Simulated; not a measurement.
# Cr2Te, PBE: a self-consistent calculation at fixed positions

Program: an electronic-structure code (development build), plane waves with its own PAW datasets. The cell is a crystal's, with a point defect. It was generated, and needn't be a real material.

## Input

Lengths are in Å, energies in eV and positions fractional. Keys for the starting density, mixing and convergence are left out.

```yaml
crystal:
  lattice:
    - [3.934014, 0.010433, -0.016993]
    - [-1.957972, 3.392535, 0.002007]
    - [-0.026512, -0.011691, 6.137521]
  atoms:
    - { symbol: Cr, position: [0.992277, 0.991581, 0.996407] }
    - { symbol: Cr, position: [0.007095, 0.00048, 0.507929] }
    - { symbol: Te, position: [0.327032, 0.657278, 0.249517] }
kpoints:
  mp_grid: { grid: [5, 5, 3], shift: [0.0, 0.5, 0.5] }
magnetization:
  spin_polarized: false
scf:
  occupations: { method: cold, width: 0.2405 }
  lower_state_search: "off"
hamiltonian:
  pseudopotentials: { kind: paw }
  xc: pbe
basis:
  ecutwfc: 420
```

## Result

- Free energy: -13729.5541 eV per cell, -4576.5180 eV per atom (its zero depends on the PAW datasets)
- Energy extrapolated to zero smearing: -13729.5517 eV per cell
- Valence electrons: 44
- k-points at the start of the run: 38
- Spin: not polarised

Electrons near each atom are the smooth valence density's integral over a sphere (radii in Å: Cr 1.40, Te 1.40). The spheres may overlap, only waves up to 11 Å⁻¹ are summed, and the values aren't ionic charges.

| Atom | Electrons |
|---|---|
| Cr 1 | 12.87 |
| Cr 2 | 12.86 |
| Te 3 | 14.20 |

Long-wave Fourier components of the smooth valence density, as its integral over the cell times exp(-iG·r), in electrons:

| h k l | d, Å | Re | Im |
|---|---|---|---|
| 0 0 1 | 6.137 | 0.06 | -12.8 |
| 1 0 0 | 3.412 | 15.3 | -9.11 |
| 0 1 0 | 3.398 | 14.4 | 9.10 |
| 1 -1 0 | 3.397 | 15.1 | 8.56 |
| 0 0 2 | 3.069 | 9.14 | -0.57 |
| 1 0 -1 | 2.994 | 8.24 | -4.08 |
| 1 -1 -1 | 2.979 | -8.15 | -4.69 |
| 0 1 -1 | 2.977 | -7.76 | -5.14 |
| 1 0 1 | 2.971 | -8.20 | 5.71 |
| 0 1 1 | 2.968 | 7.70 | 6.21 |
| 1 -1 1 | 2.965 | 8.12 | 5.41 |
| 1 0 -2 | 2.292 | 18.4 | 6.70 |
| 1 -1 -2 | 2.283 | 18.4 | -6.14 |
| 0 1 -2 | 2.282 | 18.8 | -5.14 |

This state isn't known to be the ground state.
